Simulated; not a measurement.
# F6CdPd, r2SCAN +U: a self-consistent calculation at fixed positions

Program: an electronic-structure code (development build), plane waves with its own PAW datasets. The cell is strained, with displaced atoms. It was generated, and needn't be a real material.

## Input

Lengths are in Å, energies in eV and positions fractional. Keys for the starting density, mixing and convergence are left out.

```yaml
crystal:
  lattice:
    - [5.10654, -0.027297, 0.130747]
    - [-2.57691, 4.337177, -0.035426]
    - [-2.437695, 1.487476, 4.658192]
  atoms:
    - { symbol: F, position: [0.242855, 0.073887, 0.756044] }
    - { symbol: F, position: [0.905557, 0.401644, 0.749959] }
    - { symbol: F, position: [0.597922, 0.767835, 0.743762] }
    - { symbol: F, position: [0.763302, 0.942672, 0.232566] }
    - { symbol: F, position: [0.08547, 0.584378, 0.2596] }
    - { symbol: F, position: [0.410785, 0.24975, 0.252917] }
    - { symbol: Cd, position: [0.505475, 0.506938, 0.508901] }
    - { symbol: Pd, position: [0.009052, 0.005236, 0.007004] }
kpoints:
  mp_grid: { grid: [4, 5, 4], shift: [0.0, 0.0, 0.0] }
magnetization:
  spin_polarized: true
scf:
  occupations: { method: fermi_dirac }
hamiltonian:
  pseudopotentials: { kind: paw }
  xc: r2scan
  hubbard:
    projectors: all-electron-ortho-atomic
    sites: [{ species: Pd, l: d, u: 4.27, j: 0.79 }]
    double_counting: amf
basis:
  ecutwfc: 500
```

## Result

- Free energy: -20109.7660 eV per cell, -2513.7208 eV per atom (its zero depends on the PAW datasets)
- Energy extrapolated to zero smearing: -20109.7658 eV per cell
- Valence electrons: 80
- k-points at the start of the run: 42
- Spin: collinear, with every site's spin moment under 0.01 μB

Electrons near each atom are the smooth valence density's integral over a sphere (radii in Å: F 0.96, Cd 1.40, Pd 1.40). The spheres may overlap, only waves up to 11 Å⁻¹ are summed, and the values aren't ionic charges.

| Atom | Electrons |
|---|---|
| F 1 | 6.72 |
| F 2 | 6.69 |
| F 3 | 6.71 |
| F 4 | 6.72 |
| F 5 | 6.67 |
| F 6 | 6.69 |
| Cd 7 | 19.05 |
| Pd 8 | 17.23 |

Eigenvalues of the Hubbard occupation matrices (spin up; spin down):

- Pd 8 4d: 0.46 0.48 0.98 0.98 0.98; 0.46 0.48 0.98 0.98 0.98

Long-wave Fourier components of the smooth valence density, as its integral over the cell times exp(-iG·r), in electrons:

| h k l | d, Å | Re | Im |
|---|---|---|---|
| 0 0 1 | 4.708 | -1.91 | 0.34 |
| 1 0 0 | 4.239 | -1.20 | 0.32 |
| 1 -1 -1 | 4.170 | -1.71 | -0.54 |
| 0 1 0 | 4.117 | -0.52 | -0.84 |
| 1 -1 0 | 3.809 | 27.8 | 0.37 |
| 0 1 1 | 3.711 | 28.2 | -1.93 |
| 1 0 -1 | 3.634 | 28.7 | 0.91 |
| 1 0 1 | 2.819 | 22.5 | -1.98 |
| 0 1 -1 | 2.716 | 24.4 | -0.51 |
| 1 -1 -2 | 2.709 | 21.3 | 2.84 |
| 2 -1 -1 | 2.551 | 7.12 | -0.03 |
| 1 -2 -1 | 2.522 | 5.61 | 1.36 |
| 1 1 0 | 2.497 | 8.17 | -1.35 |
| 1 -1 1 | 2.421 | -1.56 | 0.16 |

This state isn't known to be the ground state.
